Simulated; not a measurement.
# V3N3B, PBEsol with spin-orbit coupling: a self-consistent calculation at fixed positions

Program: an electronic-structure code (development build), plane waves with its own PAW datasets. The cell is a known structure type with other elements put in, at an estimated volume. It was generated, and needn't be a real material.

## Input

Lengths are in Å, energies in eV and positions fractional. Keys for the starting density, mixing and convergence are left out.

```yaml
crystal:
  lattice:
    - [2.948862, 0.0, 0.0]
    - [0.0, 2.98728, 0.0]
    - [0.0, 0.0, 7.340933]
  atoms:
    - { symbol: V, position: [0.0, 0.0, 0.0] }
    - { symbol: V, position: [0.5, 0.5, 0.267] }
    - { symbol: V, position: [0.5, 0.5, 0.733] }
    - { symbol: "N", position: [0.5, 0.5, 0.0] }
    - { symbol: "N", position: [0.0, 0.0, 0.3263] }
    - { symbol: "N", position: [0.0, 0.0, 0.6737] }
    - { symbol: B, position: [0.0, 0.0, 0.5] }
kpoints:
  mp_grid: { grid: [6, 6, 3], shift: [0.5, 0.0, 0.0] }
magnetization:
  noncollinear: true
  spin_orbit: true
scf:
  occupations: { method: fermi_dirac, width: 0.0141 }
hamiltonian:
  pseudopotentials: { kind: paw_fr }
  xc: pbesol
basis:
  ecutwfc: 420
```

## Result

- Free energy: -9948.2440 eV per cell, -1421.1777 eV per atom (its zero depends on the PAW datasets)
- Energy extrapolated to zero smearing: -9948.2411 eV per cell
- Valence electrons: 57
- k-points at the start of the run: 24
- Spin: spinor wavefunctions, with every site's spin moment under 0.01 μB

Electrons near each atom are the smooth valence density's integral over a sphere (radii in Å: V 1.40, N 1.02, B 1.15). The spheres may overlap, only waves up to 11 Å⁻¹ are summed, and the values aren't ionic charges.

| Atom | Electrons |
|---|---|
| V 1 | 12.67 |
| V 2 | 12.76 |
| V 3 | 12.76 |
| N 4 | 5.07 |
| N 5 | 5.33 |
| N 6 | 5.33 |
| B 7 | 4.99 |

Long-wave Fourier components of the smooth valence density, as its integral over the cell times exp(-iG·r), in electrons:

| h k l | d, Å | Re | Im |
|---|---|---|---|
| 0 0 1 | 7.341 | 7.16 | 0.00 |
| 0 0 2 | 3.671 | -7.92 | 0.00 |
| 0 1 0 | 2.987 | -3.65 | 0.00 |
| 1 0 0 | 2.949 | -3.62 | 0.00 |
| 0 1 1 | 2.767 | 2.21 | 0.00 |
| 0 1 -1 | 2.767 | 2.21 | 0.00 |
| 1 0 1 | 2.736 | 2.21 | 0.00 |
| 1 0 -1 | 2.736 | 2.21 | 0.00 |
| 0 0 3 | 2.447 | 18.8 | 0.00 |
| 0 1 2 | 2.317 | 15.1 | 0.00 |
| 0 1 -2 | 2.317 | 15.1 | 0.00 |
| 1 0 2 | 2.299 | 14.9 | 0.00 |
| 1 0 -2 | 2.299 | 14.9 | 0.00 |
| 1 1 0 | 2.099 | 25.6 | 0.00 |

A later search on this cell and these settings reached a lower state, so the state above isn't the ground state.
